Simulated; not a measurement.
# O8Ta2Al2, a composed functional: a self-consistent calculation at fixed positions

Program: an electronic-structure code (development build), plane waves with its own PAW datasets. The cell is a known structure type with other elements put in, at an estimated volume. It was generated, and needn't be a real material.

## Input

Lengths are in Å, energies in eV and positions fractional. Keys for the starting density, mixing and convergence are left out.

```yaml
crystal:
  lattice:
    - [4.616902, 0.0, 0.0]
    - [0.0, 5.520048, 0.0]
    - [-0.122595, 0.0, 4.927834]
  atoms:
    - { symbol: O, position: [0.23977, 0.11908, 0.59863] }
    - { symbol: O, position: [0.76023, 0.11908, 0.90137] }
    - { symbol: O, position: [0.76023, 0.88092, 0.40137] }
    - { symbol: O, position: [0.23977, 0.88092, 0.09863] }
    - { symbol: O, position: [0.28482, 0.39701, 0.06319] }
    - { symbol: O, position: [0.71518, 0.39701, 0.43681] }
    - { symbol: O, position: [0.71518, 0.60299, 0.93681] }
    - { symbol: O, position: [0.28482, 0.60299, 0.56319] }
    - { symbol: Ta, position: [0.5, 0.67397, 0.25] }
    - { symbol: Ta, position: [0.5, 0.32603, 0.75] }
    - { symbol: Al, position: [0.0, 0.17845, 0.25] }
    - { symbol: Al, position: [0.0, 0.82155, 0.75] }
kpoints:
  mp_grid: { grid: [4, 3, 4], shift: [0.5, 0.5, 0.5] }
magnetization:
  spin_polarized: false
scf:
  occupations: { method: fermi_dirac }
  lower_state_search: "off"
hamiltonian:
  pseudopotentials: { kind: paw }
  xc: { exchange: r2scan, correlation: pbesol }
basis:
  ecutwfc: 500
```

## Result

- Free energy: -25573.0009 eV per cell, -2131.0834 eV per atom (its zero depends on the PAW datasets)
- Energy extrapolated to zero smearing: -25573.0009 eV per cell
- Valence electrons: 80
- k-points at the start of the run: 16
- Spin: not polarised

Electrons near each atom are the smooth valence density's integral over a sphere (radii in Å: O 0.95, Ta 1.40, Al 1.40). The spheres may overlap, only waves up to 11 Å⁻¹ are summed, and the values aren't ionic charges.

| Atom | Electrons |
|---|---|
| O 1 | 5.91 |
| O 2 | 5.91 |
| O 3 | 5.91 |
| O 4 | 5.91 |
| O 5 | 5.94 |
| O 6 | 5.94 |
| O 7 | 5.94 |
| O 8 | 5.94 |
| Ta 9 | 12.73 |
| Ta 10 | 12.73 |
| Al 11 | 2.38 |
| Al 12 | 2.38 |

Long-wave Fourier components of the smooth valence density, as the integral over the cell of the density times exp(-iG·r), in electrons:

| h k l | d, Å | Re | Im |
|---|---|---|---|
| 0 1 0 | 5.520 | -9.30 | 0.00 |
| 1 0 0 | 4.615 | -19.2 | 0.00 |
| 0 1 1 | 3.676 | 15.8 | 0.00 |
| 0 1 -1 | 3.676 | -15.8 | 0.00 |
| 1 1 0 | 3.541 | 11.9 | 0.00 |
| 1 -1 0 | 3.541 | 11.9 | 0.00 |
| 1 1 -1 | 2.902 | 10.2 | 0.00 |
| 1 -1 -1 | 2.902 | -10.2 | 0.00 |
| 1 1 1 | 2.850 | -9.65 | 0.00 |
| 1 -1 1 | 2.850 | 9.65 | 0.00 |
| 0 2 0 | 2.760 | -1.09 | 0.00 |
| 0 0 2 | 2.464 | 5.97 | 0.00 |
| 0 2 1 | 2.408 | 6.51 | 0.00 |
| 0 2 -1 | 2.408 | -6.51 | 0.00 |

This state isn't known to be the ground state.
